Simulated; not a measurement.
# K4Ir2P4, a composed functional: a self-consistent calculation at fixed positions

Program: an electronic-structure code (development build), plane waves with its own PAW datasets. The cell is a known structure type with other elements put in, then strained and with its atoms displaced. It was generated, and needn't be a real material.

## Input

Lengths are in Å, energies in eV and positions fractional. Keys for the starting density, mixing and convergence are left out.

```yaml
crystal:
  lattice:
    - [6.562261, -0.046507, 0.024782]
    - [3.330487, -7.18422, 0.172594]
    - [-0.021753, 0.132501, -5.707107]
  atoms:
    - { symbol: K, position: [0.774363, 0.43808, 0.791977] }
    - { symbol: K, position: [0.21688, 0.564094, 0.267698] }
    - { symbol: K, position: [0.37114, 0.198472, 0.774636] }
    - { symbol: K, position: [0.632339, 0.772056, 0.226049] }
    - { symbol: Ir, position: [0.003439, 0.96069, 0.983444] }
    - { symbol: Ir, position: [0.045445, 0.941639, 0.548693] }
    - { symbol: P, position: [0.309346, 0.78097, 0.747383] }
    - { symbol: P, position: [0.740299, 0.177111, 0.195584] }
    - { symbol: P, position: [0.074991, 0.191545, 0.259295] }
    - { symbol: P, position: [0.942717, 0.78768, 0.756348] }
kpoints:
  mp_grid: { grid: [2, 2, 2], shift: [0, 0, 0] }
magnetization:
  spin_polarized: false
scf:
  occupations: { method: fermi_dirac, width: 0.1256 }
hamiltonian:
  pseudopotentials: { kind: paw }
  xc:
    exchange: pbe
    correlation: pbe
    exx: { coeff: 0.391, omega: 0.219 }
basis:
  ecutwfc: 420
```

## Result

The hybrid ran on the mesh above. Its free energy and density were then corrected to a 3×3×3 mesh, by adding the change that a PBE run showed between the two meshes.

- Free energy: -33058.6335 eV per cell, -3305.8633 eV per atom (its zero depends on the PAW datasets)
- Valence electrons: 90
- k-points at the start of the run: 8
- Spin: not polarised

Electrons near each atom are the smooth valence density's integral over a sphere (radii in Å: K 1.40, Ir 1.40, P 1.39). The spheres may overlap, only waves up to 11 Å⁻¹ are summed, and the values aren't ionic charges.

| Atom | Electrons |
|---|---|
| K 1 | 7.86 |
| K 2 | 7.87 |
| K 3 | 7.82 |
| K 4 | 7.82 |
| Ir 5 | 16.78 |
| Ir 6 | 16.69 |
| P 7 | 5.38 |
| P 8 | 4.81 |
| P 9 | 4.50 |
| P 10 | 5.94 |

Long-wave Fourier components of the smooth valence density, as its integral over the cell times exp(-iG·r), in electrons:

| h k l | d, Å | Re | Im |
|---|---|---|---|
| 0 1 0 | 7.155 | 23.7 | 10.2 |
| 1 1 0 | 5.996 | 25.3 | 3.30 |
| 1 0 0 | 5.934 | 27.0 | -4.50 |
| 0 0 1 | 5.703 | 5.06 | 5.93 |
| 0 1 -1 | 4.562 | -2.70 | -8.27 |
| 0 1 1 | 4.364 | 4.89 | 2.29 |
| 1 1 -1 | 4.186 | -2.97 | -4.67 |
| 1 0 1 | 4.137 | 0.75 | 10.4 |
| 1 0 -1 | 4.086 | -1.31 | 2.87 |
| 1 1 1 | 4.080 | 2.23 | 5.14 |
| 1 2 0 | 3.884 | 17.0 | 11.5 |
| 1 -1 0 | 3.833 | 19.7 | -10.4 |
| 0 2 0 | 3.577 | 8.75 | 9.76 |
| 2 1 0 | 3.281 | 37.0 | 1.92 |

This state isn't known to be the ground state.
